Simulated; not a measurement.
# N8Ge6, r2SCAN: a self-consistent calculation at fixed positions

Program: an electronic-structure code (development build), plane waves with its own PAW datasets. The cell is a known structure type with other elements put in, then strained and with its atoms displaced. It was generated, and needn't be a real material.

## Input

Lengths are in Å, energies in eV and positions fractional. Keys for the starting density, mixing and convergence are left out.

```yaml
crystal:
  lattice:
    - [-3.224969, 3.320803, 3.370776]
    - [3.251966, -3.240253, 3.317223]
    - [3.282333, 3.297617, -3.290227]
  atoms:
    - { symbol: "N", position: [0.579026, 0.542706, 0.545214] }
    - { symbol: "N", position: [0.43721, 0.523411, 0.036697] }
    - { symbol: "N", position: [0.491177, 0.991764, 0.927494] }
    - { symbol: "N", position: [0.999937, 0.432516, 0.484518] }
    - { symbol: "N", position: [0.934884, 0.495134, 0.996881] }
    - { symbol: "N", position: [0.054904, 0.062645, 0.101559] }
    - { symbol: "N", position: [5.8e-05, 0.899524, 0.471836] }
    - { symbol: "N", position: [0.501321, 0.005995, 0.433679] }
    - { symbol: Ge, position: [0.242165, 0.130294, 0.876177] }
    - { symbol: Ge, position: [0.903198, 0.286411, 0.1633] }
    - { symbol: Ge, position: [0.761603, 0.38362, 0.630433] }
    - { symbol: Ge, position: [0.620639, 0.737312, 0.408991] }
    - { symbol: Ge, position: [0.107341, 0.870882, 0.271687] }
    - { symbol: Ge, position: [0.368917, 0.63982, 0.742987] }
kpoints:
  mp_grid: { grid: [4, 4, 4], shift: [0.0, 0.0, 0.5] }
magnetization:
  spin_polarized: false
scf:
  occupations: { method: fermi_dirac }
  lower_state_search: "off"
hamiltonian:
  pseudopotentials: { kind: paw }
  xc: r2scan
basis:
  ecutwfc: 500
```

## Result

- Free energy: -28888.1268 eV per cell, -2063.4376 eV per atom (its zero depends on the PAW datasets)
- Energy extrapolated to zero smearing: -28888.1268 eV per cell
- Valence electrons: 124
- k-points at the start of the run: 32
- Spin: not polarised

Electrons near each atom are the smooth valence density's integral over a sphere (radii in Å: N 1.02, Ge 1.40). The spheres may overlap, only waves up to 11 Å⁻¹ are summed, and the values aren't ionic charges.

| Atom | Electrons |
|---|---|
| N 1 | 5.66 |
| N 2 | 5.18 |
| N 3 | 5.28 |
| N 4 | 5.62 |
| N 5 | 5.36 |
| N 6 | 5.33 |
| N 7 | 5.67 |
| N 8 | 5.18 |
| Ge 9 | 14.01 |
| Ge 10 | 15.37 |
| Ge 11 | 15.13 |
| Ge 12 | 15.26 |
| Ge 13 | 15.84 |
| Ge 14 | 14.38 |

Long-wave Fourier components of the smooth valence density, as the integral over the cell of the density times exp(-iG·r), in electrons:

| h k l | d, Å | Re | Im |
|---|---|---|---|
| 1 0 0 | 4.761 | 3.87 | -0.69 |
| 0 1 0 | 4.691 | -4.11 | 2.22 |
| 0 0 1 | 4.690 | -6.14 | -2.93 |
| 1 0 -1 | 4.655 | 0.25 | 1.89 |
| 0 1 -1 | 4.647 | 2.66 | -4.08 |
| 1 -1 0 | 4.609 | -0.94 | -1.19 |
| 1 1 -1 | 3.343 | -3.98 | 2.63 |
| 1 -1 1 | 3.308 | -0.47 | -1.01 |
| 1 -1 -1 | 3.267 | 0.02 | 3.28 |
| 1 1 0 | 2.752 | 12.9 | -33.3 |
| 1 0 1 | 2.742 | 14.5 | -34.9 |
| 2 0 -1 | 2.721 | 14.5 | 38.1 |
| 0 1 1 | 2.716 | 12.3 | -28.1 |
| 2 -1 0 | 2.702 | -12.5 | -29.3 |

This state isn't known to be the ground state.
